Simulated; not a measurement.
# LaH2, PBE: a self-consistent calculation at fixed positions

Program: an electronic-structure code (development build), plane waves with its own PAW datasets. The cell is a known structure type with other elements put in, at an estimated volume. It was generated, and needn't be a real material.

## Input

Lengths are in Å, energies in eV and positions fractional. Keys for the starting density, mixing and convergence are left out.

```yaml
crystal:
  lattice:
    - [0.0, 2.758254, 2.758254]
    - [2.758254, 0.0, 2.758254]
    - [2.758254, 2.758254, 0.0]
  atoms:
    - { symbol: La, position: [0.0, 0.0, 0.0] }
    - { symbol: H, position: [0.25, 0.25, 0.25] }
    - { symbol: H, position: [0.75, 0.75, 0.75] }
kpoints:
  mp_grid: { grid: [6, 6, 6], shift: [0.0, 0.0, 0.0] }
magnetization:
  spin_polarized: false
scf:
  occupations: { method: fermi_dirac }
  lower_state_search: "off"
hamiltonian:
  pseudopotentials: { kind: paw }
  xc: pbe
basis:
  ecutwfc: 420
```

## Result

- Free energy: -6283.6877 eV per cell, -2094.5626 eV per atom (its zero depends on the PAW datasets)
- Energy extrapolated to zero smearing: -6283.6768 eV per cell
- Valence electrons: 13
- k-points at the start of the run: 16
- Spin: not polarised

Electrons near each atom are the smooth valence density's integral over a sphere (radii in Å: La 1.40, H 0.66). The spheres may overlap, only waves up to 11 Å⁻¹ are summed, and the values aren't ionic charges.

| Atom | Electrons |
|---|---|
| La 1 | 8.22 |
| H 2 | 0.69 |
| H 3 | 0.69 |

Long-wave Fourier components of the smooth valence density, as its integral over the cell times exp(-iG·r), in electrons:

| h k l | d, Å | Re | Im |
|---|---|---|---|
| 0 0 1 | 3.185 | 4.38 | 0.00 |
| 0 1 0 | 3.185 | 4.38 | 0.00 |
| 1 0 0 | 3.185 | 4.38 | 0.00 |
| 1 1 1 | 3.185 | 4.38 | 0.00 |
| 0 1 1 | 2.758 | 2.02 | 0.00 |
| 1 0 1 | 2.758 | 2.02 | 0.00 |
| 1 1 0 | 2.758 | 2.02 | 0.00 |
| 0 1 -1 | 1.950 | 2.26 | 0.00 |
| 1 0 -1 | 1.950 | 2.26 | 0.00 |
| 1 1 2 | 1.950 | 2.26 | 0.00 |
| 1 2 1 | 1.950 | 2.26 | 0.00 |
| 1 -1 0 | 1.950 | 2.26 | 0.00 |
| 2 1 1 | 1.950 | 2.26 | 0.00 |
| 0 1 2 | 1.663 | 0.51 | 0.00 |

This state isn't known to be the ground state.
